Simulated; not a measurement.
# Sn2Nb6, PBE +U with spin-orbit coupling: a self-consistent calculation at fixed positions

Program: an electronic-structure code (development build), plane waves with its own PAW datasets. The cell matches entry 1523423 of the Crystallography Open Database, at 0.974 times its volume per atom.

## Input

Lengths are in Å, energies in eV and positions fractional. Keys for the starting density, mixing and convergence are left out.

```yaml
crystal:
  lattice:
    - [5.24350103, 0.0, 0.0]
    - [0.0, 5.24350103, 0.0]
    - [0.0, 0.0, 5.24350103]
  atoms:
    - { symbol: Sn, position: [0.0, 0.0, 0.0] }
    - { symbol: Sn, position: [0.5, 0.5, 0.5] }
    - { symbol: Nb, position: [0.25, 0.0, 0.5], spin: 1, spin_axis: [-0.76212, -0.38765, 0.51856] }
    - { symbol: Nb, position: [0.5, 0.75, 0.0], spin: 1, spin_axis: [0.38525, 0.89478, -0.22574] }
    - { symbol: Nb, position: [0.75, 0.0, 0.5], spin: 1, spin_axis: [-0.4409, -0.87297, 0.20866] }
    - { symbol: Nb, position: [0.5, 0.25, 0.0], spin: 1, spin_axis: [-0.47981, -0.81182, -0.33277] }
    - { symbol: Nb, position: [0.0, 0.5, 0.75], spin: 1, spin_axis: [-0.48877, -0.13138, -0.86246] }
    - { symbol: Nb, position: [0.0, 0.5, 0.25], spin: 1, spin_axis: [0.09377, -0.93461, 0.34308] }
kpoints:
  mp_grid: { grid: [4, 4, 4], shift: [0.5, 0.5, 0.5] }
magnetization:
  noncollinear: true
  spin_orbit: true
scf:
  occupations: { method: fermi_dirac }
hamiltonian:
  pseudopotentials: { kind: paw_fr }
  xc: pbe
  hubbard:
    projectors: all-electron-ortho-atomic
    sites: [{ species: Nb, l: d, u: 4.22, j: 0.51 }]
basis:
  ecutwfc: 420
```

## Result

- Free energy: -39347.2084 eV per cell, -4918.4011 eV per atom (its zero depends on the PAW datasets)
- Energy extrapolated to zero smearing: -39347.1508 eV per cell
- Valence electrons: 106
- k-points at the start of the run: 64
- Spin: spinor wavefunctions
- Total spin moment of the cell: about (0.0, 0.0, 0.0) μB

Electrons near each atom are the smooth valence density's integral over a sphere (radii in Å: Sn 1.40, Nb 1.40). The spheres may overlap, only waves up to 11 Å⁻¹ are summed, and the values aren't ionic charges. The spin moments are the program's own, under a smooth weight round each atom that overlaps its neighbours', so an atom can show some of a neighbour's spin and they needn't add up to the total.

| Atom | Electrons | Spin moment (x, y, z), μB |
|---|---|---|
| Sn 1 | 12.71 | 0.00, 0.00, 0.00 |
| Sn 2 | 12.71 | 0.00, 0.00, 0.00 |
| Nb 3 | 11.52 | -0.39, 0.79, 0.09 |
| Nb 4 | 11.52 | 0.67, -0.26, -0.50 |
| Nb 5 | 11.52 | 0.39, -0.79, -0.09 |
| Nb 6 | 11.52 | -0.67, 0.26, 0.50 |
| Nb 7 | 11.52 | -0.41, 0.75, 0.26 |
| Nb 8 | 11.52 | 0.41, -0.75, -0.26 |

Eigenvalues of the Hubbard occupation matrices (spin and orbital together):

- Nb 3 4d: 0.12 0.28 0.30 0.32 0.36 0.44 0.48 0.49 0.77 0.79
- Nb 4 4d: 0.12 0.28 0.30 0.32 0.36 0.44 0.47 0.49 0.77 0.79
- Nb 5 4d: 0.12 0.28 0.30 0.32 0.36 0.44 0.48 0.49 0.77 0.79
- Nb 6 4d: 0.12 0.28 0.30 0.32 0.36 0.44 0.47 0.49 0.77 0.79
- Nb 7 4d: 0.12 0.28 0.30 0.32 0.36 0.45 0.48 0.49 0.77 0.79
- Nb 8 4d: 0.12 0.28 0.30 0.32 0.36 0.45 0.48 0.49 0.77 0.79

Long-wave Fourier components of the smooth valence density, as its integral over the cell times exp(-iG·r), in electrons:

| h k l | d, Å | Re | Im |
|---|---|---|---|
| 0 1 1 | 3.708 | 2.40 | 0.00 |
| 0 1 -1 | 3.708 | 2.49 | 0.00 |
| 1 0 1 | 3.708 | 2.39 | 0.00 |
| 1 0 -1 | 3.708 | 2.51 | 0.00 |
| 1 1 0 | 3.708 | 2.48 | 0.00 |
| 1 -1 0 | 3.708 | 2.41 | 0.00 |
| 0 0 2 | 2.622 | 26.2 | 0.00 |
| 0 2 0 | 2.622 | 26.3 | 0.00 |
| 2 0 0 | 2.622 | 26.2 | 0.00 |
| 0 1 2 | 2.345 | 19.4 | 0.00 |
| 0 1 -2 | 2.345 | 19.5 | 0.00 |
| 0 2 1 | 2.345 | -19.4 | 0.00 |
| 0 2 -1 | 2.345 | -19.5 | 0.00 |
| 1 0 2 | 2.345 | -19.4 | 0.00 |

This state isn't known to be the ground state.
